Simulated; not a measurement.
# Zn4Si4Ce4, PBE: a self-consistent calculation at fixed positions

Program: an electronic-structure code (development build), plane waves with its own PAW datasets. The cell is a known structure type with other elements put in, at an estimated volume. It was generated, and needn't be a real material.

## Input

Lengths are in Å, energies in eV and positions fractional. Keys for the starting density, mixing and convergence are left out.

```yaml
crystal:
  lattice:
    - [2.10660739, 3.64875053, 0.0]
    - [-2.10660739, 3.64875053, 0.0]
    - [0.0, 0.0, 16.87636479]
  atoms:
    - { symbol: Zn, position: [0.3333, 0.3334, 0.125] }
    - { symbol: Zn, position: [0.3333, 0.3334, 0.625] }
    - { symbol: Zn, position: [0.6666, 0.6667, 0.375] }
    - { symbol: Zn, position: [0.6666, 0.6667, 0.875] }
    - { symbol: Si, position: [0.3333, 0.3334, 0.375] }
    - { symbol: Si, position: [0.3333, 0.3334, 0.875] }
    - { symbol: Si, position: [0.6666, 0.6667, 0.125] }
    - { symbol: Si, position: [0.6666, 0.6667, 0.625] }
    - { symbol: Ce, position: [0.0, 0.0, 0.0] }
    - { symbol: Ce, position: [0.0, 0.0, 0.5] }
    - { symbol: Ce, position: [0.0, 0.0, 0.25] }
    - { symbol: Ce, position: [0.0, 0.0, 0.75] }
kpoints:
  mp_grid: { grid: [5, 5, 1], shift: [0.0, 0.0, 0.5] }
magnetization:
  spin_polarized: true
scf:
  occupations: { method: fermi_dirac, width: 0.0124 }
hamiltonian:
  pseudopotentials: { kind: paw }
  xc: pbe
basis:
  ecutwfc: 420
```

## Result

- Free energy: -42128.3830 eV per cell, -3510.6986 eV per atom (its zero depends on the PAW datasets)
- Energy extrapolated to zero smearing: -42128.3757 eV per cell
- Valence electrons: 112
- k-points at the start of the run: 13 (the crystal's symmetry wasn't imposed)
- Spin: collinear
- Total spin moment of the cell: about 0.0 μB

Electrons near each atom are the smooth valence density's integral over a sphere (radii in Å: Zn 1.40, Si 1.40, Ce 1.40). The spheres may overlap, only waves up to 11 Å⁻¹ are summed, and the values aren't ionic charges. The spin moments are the program's own, from other spheres that don't overlap.

| Atom | Electrons | Spin moment, μB |
|---|---|---|
| Zn 1 | 11.56 | 0.00 |
| Zn 2 | 11.56 | 0.00 |
| Zn 3 | 11.56 | 0.00 |
| Zn 4 | 11.56 | 0.00 |
| Si 5 | 3.41 | 0.00 |
| Si 6 | 3.41 | 0.00 |
| Si 7 | 3.41 | 0.00 |
| Si 8 | 3.41 | 0.00 |
| Ce 9 | 9.26 | -0.73 |
| Ce 10 | 9.26 | -0.73 |
| Ce 11 | 9.26 | 0.73 |
| Ce 12 | 9.26 | 0.73 |

Long-wave Fourier components of the smooth valence density, as the integral over the cell of the density times exp(-iG·r), in electrons:

| h k l | d, Å | Re | Im |
|---|---|---|---|
| 0 0 4 | 4.219 | -19.4 | 0.00 |
| 0 1 0 | 3.649 | 1.98 | 0.01 |
| 1 0 0 | 3.649 | 1.98 | -0.01 |
| 1 1 0 | 3.649 | 1.99 | 0.00 |
| 0 1 2 | 3.349 | -25.9 | 0.01 |
| 0 1 -2 | 3.349 | 25.9 | -0.01 |
| 1 0 2 | 3.349 | -25.9 | -0.01 |
| 1 0 -2 | 3.349 | 25.9 | 0.01 |
| 1 1 2 | 3.349 | 25.9 | 0.00 |
| 1 1 -2 | 3.349 | -25.9 | 0.00 |
| 0 1 4 | 2.760 | 33.1 | -0.01 |
| 0 1 -4 | 2.760 | 33.1 | -0.01 |
| 1 0 4 | 2.760 | 33.1 | 0.01 |
| 1 0 -4 | 2.760 | 33.1 | 0.01 |

This state isn't known to be the ground state. An open f shell has many self-consistent states, and a run often ends in a higher one.
